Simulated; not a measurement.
# Yb4Mg4Pd4, PBE: a self-consistent calculation at fixed positions

Program: an electronic-structure code (development build), plane waves with its own PAW datasets. The cell matches entry 1536953 of the Crystallography Open Database, at 0.985 times its volume per atom.

## Input

Lengths are in Å, energies in eV and positions fractional. Keys for the starting density, mixing and convergence are left out.

```yaml
crystal:
  lattice:
    - [7.256324, 0.0, 0.0]
    - [0.0, 4.221083, 0.0]
    - [0.0, 0.0, 8.461069]
  atoms:
    - { symbol: Yb, position: [0.03129, 0.25, 0.67482] }
    - { symbol: Yb, position: [0.46871, 0.75, 0.17482] }
    - { symbol: Yb, position: [0.53129, 0.25, 0.82518] }
    - { symbol: Yb, position: [0.96871, 0.75, 0.32518] }
    - { symbol: Mg, position: [0.1393, 0.25, 0.0612] }
    - { symbol: Mg, position: [0.3607, 0.75, 0.5612] }
    - { symbol: Mg, position: [0.6393, 0.25, 0.4388] }
    - { symbol: Mg, position: [0.8607, 0.75, 0.9388] }
    - { symbol: Pd, position: [0.26713, 0.25, 0.37288] }
    - { symbol: Pd, position: [0.23287, 0.75, 0.87288] }
    - { symbol: Pd, position: [0.76713, 0.25, 0.12712] }
    - { symbol: Pd, position: [0.73287, 0.75, 0.62712] }
kpoints:
  mp_grid: { grid: [3, 4, 2], shift: [0.5, 0.5, 0.0] }
magnetization:
  spin_polarized: false
scf:
  occupations: { method: fermi_dirac }
  lower_state_search: "off"
hamiltonian:
  pseudopotentials: { kind: paw }
  xc: pbe
basis:
  ecutwfc: 420
```

## Result

- Free energy: -90774.7437 eV per cell, -7564.5620 eV per atom (its zero depends on the PAW datasets)
- Energy extrapolated to zero smearing: -90774.4996 eV per cell
- Valence electrons: 208
- k-points at the start of the run: 8
- Spin: not polarised

Electrons near each atom are the smooth valence density's integral over a sphere (radii in Å: Yb 1.40, Mg 1.40, Pd 1.40). The spheres may overlap, only waves up to 11 Å⁻¹ are summed, and the values aren't ionic charges.

| Atom | Electrons |
|---|---|
| Yb 1 | 22.02 |
| Yb 2 | 22.02 |
| Yb 3 | 22.02 |
| Yb 4 | 22.02 |
| Mg 5 | 9.08 |
| Mg 6 | 9.08 |
| Mg 7 | 9.08 |
| Mg 8 | 9.08 |
| Pd 9 | 17.34 |
| Pd 10 | 17.34 |
| Pd 11 | 17.34 |
| Pd 12 | 17.34 |

Long-wave Fourier components of the smooth valence density, as its integral over the cell times exp(-iG·r), in electrons:

| h k l | d, Å | Re | Im |
|---|---|---|---|
| 1 0 1 | 5.508 | -11.8 | 0.00 |
| 1 0 -1 | 5.508 | -11.8 | 0.00 |
| 0 0 2 | 4.231 | -23.5 | 0.00 |
| 0 1 1 | 3.777 | 15.0 | 0.00 |
| 0 1 -1 | 3.777 | -15.0 | 0.00 |
| 1 0 2 | 3.655 | 25.2 | 0.00 |
| 1 0 -2 | 3.655 | -25.2 | 0.00 |
| 2 0 0 | 3.628 | 9.43 | 0.00 |
| 1 1 1 | 3.350 | 20.1 | 0.00 |
| 1 1 -1 | 3.350 | 20.1 | 0.00 |
| 1 -1 1 | 3.350 | -20.1 | 0.00 |
| 1 -1 -1 | 3.350 | -20.1 | 0.00 |
| 2 0 1 | 3.334 | 20.5 | 0.00 |
| 2 0 -1 | 3.334 | -20.5 | 0.00 |

This state isn't known to be the ground state.
